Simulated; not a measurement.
# Rh2Hf2, a composed functional: a self-consistent calculation at fixed positions

Program: an electronic-structure code (development build), plane waves with its own PAW datasets. The cell is strained, with displaced atoms. It was generated, and needn't be a real material.

## Input

Lengths are in Å, energies in eV and positions fractional. Keys for the starting density, mixing and convergence are left out.

```yaml
crystal:
  lattice:
    - [3.234657, -0.077356, -3.24441]
    - [-0.022016, 3.304113, 0.05534]
    - [3.274552, 0.033324, 3.284305]
  atoms:
    - { symbol: Rh, position: [0.033787, 0.450571, 0.50523], spin: 1.0 }
    - { symbol: Rh, position: [0.468057, 0.45737, 0.958065], spin: 1.0 }
    - { symbol: Hf, position: [0.966454, 0.101941, 0.018227] }
    - { symbol: Hf, position: [0.534762, 0.986893, 0.479459] }
kpoints:
  mp_grid: { grid: [2, 3, 2], shift: [0, 0, 0] }
magnetization:
  spin_polarized: true
scf:
  occupations: { method: fermi_dirac }
hamiltonian:
  pseudopotentials: { kind: paw }
  xc: { exchange: pbe, correlation: pbe, exx: { coeff: 0.256 } }
basis:
  ecutwfc: 420
```

## Result

The hybrid ran on the mesh above. Its free energy and density were then corrected to a 4×5×4 mesh, by adding the change that a PBE run showed between the two meshes.

- Free energy: -44250.0510 eV per cell, -11062.5128 eV per atom (its zero depends on the PAW datasets)
- Valence electrons: 86
- k-points at the start of the run: 8
- Spin: collinear, with every site's spin moment under 0.01 μB

Electrons near each atom are the smooth valence density's integral over a sphere (radii in Å: Rh 1.40, Hf 1.40). The spheres may overlap, only waves up to 11 Å⁻¹ are summed, and the values aren't ionic charges.

| Atom | Electrons |
|---|---|
| Rh 1 | 16.54 |
| Rh 2 | 16.52 |
| Hf 3 | 24.12 |
| Hf 4 | 23.95 |

Long-wave Fourier components of the smooth valence density, as its integral over the cell times exp(-iG·r), in electrons:

| h k l | d, Å | Re | Im |
|---|---|---|---|
| 0 0 1 | 4.637 | -0.42 | -1.14 |
| 1 0 0 | 4.580 | 0.02 | 3.44 |
| 0 1 0 | 3.303 | 10.9 | -16.2 |
| 1 0 -1 | 3.263 | 11.6 | 2.41 |
| 1 0 1 | 3.254 | 14.8 | -2.26 |
| 1 -1 0 | 2.722 | -3.48 | 21.2 |
| 0 1 1 | 2.708 | -3.04 | -16.7 |
| 0 1 -1 | 2.672 | -2.68 | -4.12 |
| 1 1 0 | 2.637 | -2.24 | -1.16 |
| 1 -1 -1 | 2.361 | 36.5 | -0.82 |
| 1 -1 1 | 2.334 | 39.7 | 4.39 |
| 0 0 2 | 2.319 | 42.6 | 3.98 |
| 1 1 1 | 2.302 | 40.1 | -1.40 |
| 2 0 0 | 2.290 | 40.2 | -0.36 |

This state isn't known to be the ground state.
